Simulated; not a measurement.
# TlAs, a composed functional: a self-consistent calculation at fixed positions

Program: an electronic-structure code (development build), plane waves with its own PAW datasets. The cell is a known structure type with other elements put in, at an estimated volume. It was generated, and needn't be a real material.

## Input

Lengths are in Å, energies in eV and positions fractional. Keys for the starting density, mixing and convergence are left out.

```yaml
crystal:
  lattice:
    - [0.0, 3.056171, 3.056171]
    - [3.056171, 0.0, 3.056171]
    - [3.056171, 3.056171, 0.0]
  atoms:
    - { symbol: Tl, position: [0.5, 0.5, 0.5] }
    - { symbol: As, position: [0.0, 0.0, 0.0] }
kpoints:
  mp_grid: { grid: [5, 5, 5], shift: [0.0, 0.0, 0.0] }
magnetization:
  spin_polarized: false
scf:
  occupations: { method: fermi_dirac }
  lower_state_search: "off"
hamiltonian:
  pseudopotentials: { kind: paw }
  xc: { exchange: { rpw86: 0.14, slater: 0.86 }, correlation: pbe }
basis:
  ecutwfc: 420
```

## Result

- Free energy: -15874.6547 eV per cell, -7937.3273 eV per atom (its zero depends on the PAW datasets)
- Energy extrapolated to zero smearing: -15874.6252 eV per cell
- Valence electrons: 28
- k-points at the start of the run: 10
- Spin: not polarised

Electrons near each atom are the smooth valence density's integral over a sphere (radii in Å: Tl 1.40, As 1.40). The spheres may overlap, only waves up to 11 Å⁻¹ are summed, and the values aren't ionic charges.

| Atom | Electrons |
|---|---|
| Tl 1 | 11.16 |
| As 2 | 13.67 |

Long-wave Fourier components of the smooth valence density, as its integral over the cell times exp(-iG·r), in electrons:

| h k l | d, Å | Re | Im |
|---|---|---|---|
| 0 0 1 | 3.529 | 2.97 | 0.00 |
| 0 1 0 | 3.529 | 2.97 | 0.00 |
| 1 0 0 | 3.529 | 2.97 | 0.00 |
| 1 1 1 | 3.529 | 2.97 | 0.00 |
| 0 1 1 | 3.056 | 17.1 | 0.00 |
| 1 0 1 | 3.056 | 17.1 | 0.00 |
| 1 1 0 | 3.056 | 17.1 | 0.00 |
| 0 1 -1 | 2.161 | 12.1 | 0.00 |
| 1 0 -1 | 2.161 | 12.1 | 0.00 |
| 1 1 2 | 2.161 | 12.1 | 0.00 |
| 1 2 1 | 2.161 | 12.1 | 0.00 |
| 1 -1 0 | 2.161 | 12.1 | 0.00 |
| 2 1 1 | 2.161 | 12.1 | 0.00 |
| 0 2 1 | 1.843 | 3.32 | 0.00 |

This state isn't known to be the ground state.
